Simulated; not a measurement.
# CrEr, HSE06: a self-consistent calculation at fixed positions

Program: an electronic-structure code (development build), plane waves with its own PAW datasets. The cell is a known structure type with other elements put in, at an estimated volume. It was generated, and needn't be a real material.

## Input

Lengths are in Å, energies in eV and positions fractional. Keys for the starting density, mixing and convergence are left out.

```yaml
crystal:
  lattice:
    - [0.0, 2.496066, 2.496066]
    - [2.496066, 0.0, 2.496066]
    - [2.496066, 2.496066, 0.0]
  atoms:
    - { symbol: Cr, position: [0.0, 0.0, 0.0], spin: 3.0 }
    - { symbol: Er, position: [0.5, 0.5, 0.5], spin: -3.0 }
kpoints:
  mp_grid: { grid: [6, 6, 6], shift: [0, 0, 0] }
magnetization:
  spin_polarized: true
scf:
  occupations: { method: gaussian, width: 0.0363 }
hamiltonian:
  pseudopotentials: { kind: paw }
  xc: hse06
basis:
  ecutwfc: 420
```

## Result

- Free energy: -15460.0882 eV per cell, -7730.0441 eV per atom (its zero depends on the PAW datasets)
- Energy extrapolated to zero smearing: -15460.0873 eV per cell
- Valence electrons: 36
- k-points at the start of the run: 16
- Spin: collinear
- Total spin moment of the cell: about 0.0 μB

Electrons near each atom are the smooth valence density's integral over a sphere (radii in Å: Cr 1.40, Er 1.40). The spheres may overlap, only waves up to 11 Å⁻¹ are summed, and the values aren't ionic charges. The spin moments are the program's own, from other spheres that don't overlap.

| Atom | Electrons | Spin moment, μB |
|---|---|---|
| Cr 1 | 13.95 | 3.13 |
| Er 2 | 20.61 | -3.08 |

Long-wave Fourier components of the smooth valence density, as its integral over the cell times exp(-iG·r), in electrons:

| h k l | d, Å | Re | Im |
|---|---|---|---|
| 0 1 0 | 2.882 | -4.80 | 0.00 |
| 1 0 0 | 2.882 | -4.80 | 0.00 |
| 1 1 1 | 2.882 | -4.80 | 0.00 |
| 0 0 1 | 2.882 | -4.80 | 0.00 |
| 0 1 1 | 2.496 | 20.7 | 0.00 |
| 1 0 1 | 2.496 | 20.7 | 0.00 |
| 1 1 0 | 2.496 | 20.7 | 0.00 |
| 1 -1 0 | 1.765 | 14.4 | 0.00 |
| 1 2 1 | 1.765 | 14.4 | 0.00 |
| 2 1 1 | 1.765 | 14.4 | 0.00 |
| 0 1 -1 | 1.765 | 14.4 | 0.00 |
| 1 0 -1 | 1.765 | 14.4 | 0.00 |
| 1 1 2 | 1.765 | 14.4 | 0.00 |
| 0 2 1 | 1.505 | -2.00 | 0.00 |

This state isn't known to be the ground state. A hybrid can settle in a wrong state on a partly filled d or f shell, so these values are doubtful.
